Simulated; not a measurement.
# Bi2Cd2I2S4, r2SCAN: a self-consistent calculation at fixed positions

Program: an electronic-structure code (development build), plane waves with its own PAW datasets. The cell is a known structure type with other elements put in, then strained and with its atoms displaced. It was generated, and needn't be a real material.

## Input

Lengths are in Å, energies in eV and positions fractional. Keys for the starting density, mixing and convergence are left out.

```yaml
crystal:
  lattice:
    - [-0.010009, 4.090335, -0.006191]
    - [6.626565, -2.061474, -0.003828]
    - [0.162115, 0.014679, -9.845815]
  atoms:
    - { symbol: Bi, position: [0.268641, 0.574765, 0.301625] }
    - { symbol: Bi, position: [0.715875, 0.426153, 0.69089] }
    - { symbol: Cd, position: [0.024662, 0.007521, 0.481744] }
    - { symbol: Cd, position: [0.033227, 0.029837, 0.997612] }
    - { symbol: I, position: [0.346623, 0.722613, 0.921773] }
    - { symbol: I, position: [0.657232, 0.26537, 0.079763] }
    - { symbol: S, position: [0.917209, 0.835691, 0.257479] }
    - { symbol: S, position: [0.07829, 0.156033, 0.730166] }
    - { symbol: S, position: [0.313233, 0.731154, 0.555689] }
    - { symbol: S, position: [0.639394, 0.273507, 0.446108] }
kpoints:
  mp_grid: { grid: [5, 3, 2], shift: [0.0, 0.0, 0.5] }
magnetization:
  spin_polarized: false
scf:
  occupations: { method: fermi_dirac }
  lower_state_search: "off"
hamiltonian:
  pseudopotentials: { kind: paw }
  xc: r2scan
basis:
  ecutwfc: 500
```

## Result

- Free energy: -60043.0999 eV per cell, -6004.3100 eV per atom (its zero depends on the PAW datasets)
- Energy extrapolated to zero smearing: -60043.0999 eV per cell
- Valence electrons: 128
- k-points at the start of the run: 15
- Spin: not polarised

Electrons near each atom are the smooth valence density's integral over a sphere (radii in Å: Bi 1.40, Cd 1.40, I 1.40, S 1.32). The spheres may overlap, only waves up to 11 Å⁻¹ are summed, and the values aren't ionic charges.

| Atom | Electrons |
|---|---|
| Bi 1 | 12.59 |
| Bi 2 | 12.60 |
| Cd 3 | 18.67 |
| Cd 4 | 18.69 |
| I 5 | 15.14 |
| I 6 | 15.20 |
| S 7 | 5.33 |
| S 8 | 5.29 |
| S 9 | 5.24 |
| S 10 | 5.29 |

Long-wave Fourier components of the smooth valence density, as its integral over the cell times exp(-iG·r), in electrons:

| h k l | d, Å | Re | Im |
|---|---|---|---|
| 0 0 1 | 9.846 | 7.44 | -2.19 |
| 0 1 0 | 6.620 | 13.3 | -4.09 |
| 0 1 1 | 5.539 | 5.74 | -3.80 |
| 0 1 -1 | 5.450 | 3.12 | -0.09 |
| 0 0 2 | 4.923 | 29.2 | 2.65 |
| 0 1 2 | 3.984 | 15.2 | -0.50 |
| 0 1 -2 | 3.918 | 59.4 | -7.44 |
| 1 -1 0 | 3.913 | 7.61 | -2.41 |
| 1 0 0 | 3.903 | 16.2 | -6.08 |
| 1 -1 -1 | 3.640 | -13.1 | 3.68 |
| 1 0 1 | 3.638 | -10.6 | -2.50 |
| 1 -1 1 | 3.634 | -4.58 | 2.93 |
| 1 0 -1 | 3.618 | -4.85 | 1.58 |
| 0 2 0 | 3.310 | 8.03 | -8.22 |

This state isn't known to be the ground state.
